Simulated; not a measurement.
# Tl3Mo, BLYP with spin-orbit coupling: a self-consistent calculation at fixed positions

Program: an electronic-structure code (development build), plane waves with its own PAW datasets. The cell is a known structure type with other elements put in, at an estimated volume. It was generated, and needn't be a real material.

## Input

Lengths are in Å, energies in eV and positions fractional. Keys for the starting density, mixing and convergence are left out.

```yaml
crystal:
  lattice:
    - [0.0, 4.698876, 0.0]
    - [4.698876, 0.0, 0.0]
    - [2.349438, 2.349438, -4.792266]
  atoms:
    - { symbol: Tl, position: [0.5, 0.5, 0.0] }
    - { symbol: Mo, position: [0.0, 0.0, 0.0] }
    - { symbol: Tl, position: [0.75, 0.25, 0.5] }
    - { symbol: Tl, position: [0.25, 0.75, 0.5] }
kpoints:
  mp_grid: { grid: [4, 4, 4], shift: [0.0, 0.0, 0.0] }
magnetization:
  noncollinear: true
  spin_orbit: true
scf:
  occupations: { method: fermi_dirac }
hamiltonian:
  pseudopotentials: { kind: paw_fr }
  xc: blyp
basis:
  ecutwfc: 420
```

## Result

- Free energy: -39491.9274 eV per cell, -9872.9818 eV per atom (its zero depends on the PAW datasets)
- Energy extrapolated to zero smearing: -39491.8453 eV per cell
- Valence electrons: 53
- k-points at the start of the run: 64 (the crystal's symmetry wasn't imposed)
- Spin: spinor wavefunctions, with every site's spin moment under 0.01 μB

Electrons near each atom are the smooth valence density's integral over a sphere (radii in Å: Tl 1.40, Mo 1.40). The spheres may overlap, only waves up to 11 Å⁻¹ are summed, and the values aren't ionic charges.

| Atom | Electrons |
|---|---|
| Tl 1 | 11.31 |
| Mo 2 | 12.19 |
| Tl 3 | 11.31 |
| Tl 4 | 11.31 |

Long-wave Fourier components of the smooth valence density, as its integral over the cell times exp(-iG·r), in electrons:

| h k l | d, Å | Re | Im |
|---|---|---|---|
| 0 0 1 | 4.792 | 0.92 | 0.00 |
| 0 1 0 | 4.219 | 0.92 | 0.00 |
| 0 1 1 | 4.219 | 0.92 | 0.00 |
| 1 0 0 | 4.219 | 0.92 | 0.00 |
| 1 0 1 | 4.219 | 0.92 | 0.00 |
| 1 1 1 | 3.323 | 0.78 | 0.00 |
| 1 -1 0 | 3.323 | 0.78 | 0.00 |
| 1 1 0 | 2.731 | 25.5 | 0.00 |
| 1 1 2 | 2.731 | 25.5 | 0.00 |
| 1 -1 1 | 2.731 | 25.5 | 0.00 |
| 1 -1 -1 | 2.731 | 25.5 | 0.00 |
| 0 1 2 | 2.642 | 0.62 | 0.00 |
| 0 1 -1 | 2.642 | 0.62 | 0.00 |
| 1 0 2 | 2.642 | 0.62 | 0.00 |

A later search on this cell and these settings reached a state 37 meV per atom lower, so the state above isn't the ground state.
